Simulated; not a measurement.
# Eu2Ir2Pd8, a composed functional: a self-consistent calculation at fixed positions

Program: an electronic-structure code (development build), plane waves with its own PAW datasets. The cell is a known structure type with other elements put in, at an estimated volume. It was generated, and needn't be a real material.

## Input

Lengths are in Å, energies in eV and positions fractional. Keys for the starting density, mixing and convergence are left out.

```yaml
crystal:
  lattice:
    - [4.038238, 0.0, 0.0]
    - [2.019119, -7.550396, 0.0]
    - [0.0, 0.0, -6.466988]
  atoms:
    - { symbol: Eu, position: [0.3748, 0.2504, 0.75] }
    - { symbol: Eu, position: [0.6252, 0.7496, 0.25] }
    - { symbol: Ir, position: [0.71906, 0.56188, 0.75] }
    - { symbol: Ir, position: [0.28094, 0.43812, 0.25] }
    - { symbol: Pd, position: [0.18587, 0.62826, 0.9552] }
    - { symbol: Pd, position: [0.81413, 0.37174, 0.4552] }
    - { symbol: Pd, position: [0.81413, 0.37174, 0.0448] }
    - { symbol: Pd, position: [0.18587, 0.62826, 0.5448] }
    - { symbol: Pd, position: [0.56541, 0.86918, 0.75] }
    - { symbol: Pd, position: [0.43459, 0.13082, 0.25] }
    - { symbol: Pd, position: [0.0, 0.0, 0.0] }
    - { symbol: Pd, position: [0.0, 0.0, 0.5] }
kpoints:
  mp_grid: { grid: [5, 3, 3], shift: [0.5, 0.0, 0.5] }
magnetization:
  spin_polarized: false
scf:
  occupations: { method: fermi_dirac }
  lower_state_search: "off"
hamiltonian:
  pseudopotentials: { kind: paw }
  xc: { exchange: b88, correlation: pbe }
basis:
  ecutwfc: 420
```

## Result

- Free energy: -97450.6616 eV per cell, -8120.8885 eV per atom (its zero depends on the PAW datasets)
- Energy extrapolated to zero smearing: -97449.7431 eV per cell
- Valence electrons: 212
- k-points at the start of the run: 16
- Spin: not polarised

Electrons near each atom are the smooth valence density's integral over a sphere (radii in Å: Eu 1.40, Ir 1.40, Pd 1.40). The spheres may overlap, only waves up to 11 Å⁻¹ are summed, and the values aren't ionic charges.

| Atom | Electrons |
|---|---|
| Eu 1 | 14.85 |
| Eu 2 | 14.85 |
| Ir 3 | 16.65 |
| Ir 4 | 16.65 |
| Pd 5 | 17.81 |
| Pd 6 | 17.81 |
| Pd 7 | 17.81 |
| Pd 8 | 17.81 |
| Pd 9 | 17.49 |
| Pd 10 | 17.49 |
| Pd 11 | 17.25 |
| Pd 12 | 17.25 |

Long-wave Fourier components of the smooth valence density, as its integral over the cell times exp(-iG·r), in electrons:

| h k l | d, Å | Re | Im |
|---|---|---|---|
| 0 1 0 | 7.550 | -18.8 | 0.00 |
| 0 1 1 | 4.912 | -18.2 | 0.00 |
| 0 1 -1 | 4.912 | 18.2 | 0.00 |
| 1 0 0 | 3.901 | 2.68 | 0.00 |
| 1 1 0 | 3.901 | 2.68 | 0.00 |
| 0 2 0 | 3.775 | 17.1 | 0.00 |
| 1 0 1 | 3.340 | -3.81 | 0.00 |
| 1 0 -1 | 3.340 | 3.81 | 0.00 |
| 1 1 1 | 3.340 | 3.81 | 0.00 |
| 1 1 -1 | 3.340 | -3.81 | 0.00 |
| 0 2 1 | 3.260 | 3.74 | 0.00 |
| 0 2 -1 | 3.260 | -3.74 | 0.00 |
| 0 0 2 | 3.233 | -0.10 | 0.00 |
| 1 2 0 | 3.150 | -3.27 | 0.00 |

This state isn't known to be the ground state.
